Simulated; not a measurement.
# Eu2Pd6B2, PBE: a self-consistent calculation at fixed positions

Program: an electronic-structure code (development build), plane waves with its own PAW datasets. The cell is disordered. It was generated, and needn't be a real material.

## Input

Lengths are in Å, energies in eV and positions fractional. Keys for the starting density, mixing and convergence are left out.

```yaml
crystal:
  lattice:
    - [5.572834, -0.101182, 1.021872]
    - [0.450416, 5.722277, 0.290064]
    - [-0.257431, 0.467841, 5.287549]
  atoms:
    - { symbol: Eu, position: [0.577482, 0.075725, 0.924497] }
    - { symbol: Eu, position: [0.076161, 0.783646, 0.736569] }
    - { symbol: Pd, position: [0.315292, 0.195418, 0.492558] }
    - { symbol: Pd, position: [0.859129, 0.354435, 0.169826] }
    - { symbol: Pd, position: [0.51612, 0.57972, 0.398708] }
    - { symbol: Pd, position: [0.706859, 0.955187, 0.425349] }
    - { symbol: Pd, position: [0.121048, 0.977608, 0.199332] }
    - { symbol: Pd, position: [0.542688, 0.580193, 0.870824] }
    - { symbol: B, position: [0.22642, 0.607802, 0.156679] }
    - { symbol: B, position: [0.012507, 0.31237, 0.773826] }
kpoints:
  mp_grid: { grid: [3, 3, 4], shift: [0.5, 0.0, 0.0] }
magnetization:
  spin_polarized: false
scf:
  occupations: { method: fermi_dirac }
  lower_state_search: "off"
hamiltonian:
  pseudopotentials: { kind: paw }
  xc: pbe
basis:
  ecutwfc: 420
```

## Result

- Free energy: -59668.3847 eV per cell, -5966.8385 eV per atom (its zero depends on the PAW datasets)
- Energy extrapolated to zero smearing: -59667.5326 eV per cell
- Valence electrons: 148
- k-points at the start of the run: 19
- Spin: not polarised

Electrons near each atom are the smooth valence density's integral over a sphere (radii in Å: Eu 1.40, Pd 1.40, B 1.15). The spheres may overlap, only waves up to 11 Å⁻¹ are summed, and the values aren't ionic charges.

| Atom | Electrons |
|---|---|
| Eu 1 | 14.90 |
| Eu 2 | 14.88 |
| Pd 3 | 17.47 |
| Pd 4 | 17.42 |
| Pd 5 | 17.52 |
| Pd 6 | 17.53 |
| Pd 7 | 17.57 |
| Pd 8 | 17.43 |
| B 9 | 2.58 |
| B 10 | 2.38 |

Long-wave Fourier components of the smooth valence density, as its integral over the cell times exp(-iG·r), in electrons:

| h k l | d, Å | Re | Im |
|---|---|---|---|
| 0 1 0 | 5.688 | 11.4 | 1.04 |
| 1 0 0 | 5.611 | -17.2 | 5.39 |
| 0 0 1 | 5.227 | -6.14 | -13.7 |
| 0 1 1 | 4.117 | -21.0 | -7.00 |
| 1 1 0 | 4.102 | 15.9 | -7.62 |
| 1 0 1 | 4.082 | 14.0 | -0.79 |
| 1 -1 0 | 3.895 | 14.2 | -5.61 |
| 0 1 -1 | 3.627 | 6.70 | 4.43 |
| 1 0 -1 | 3.610 | 2.83 | 17.5 |
| 1 1 1 | 3.554 | -5.05 | -17.7 |
| 1 -1 -1 | 3.126 | -28.6 | -3.63 |
| 1 -1 1 | 3.121 | -16.4 | -7.39 |
| 1 1 -1 | 2.976 | 32.8 | -5.39 |
| 0 2 0 | 2.844 | 16.9 | -10.1 |

This state isn't known to be the ground state.
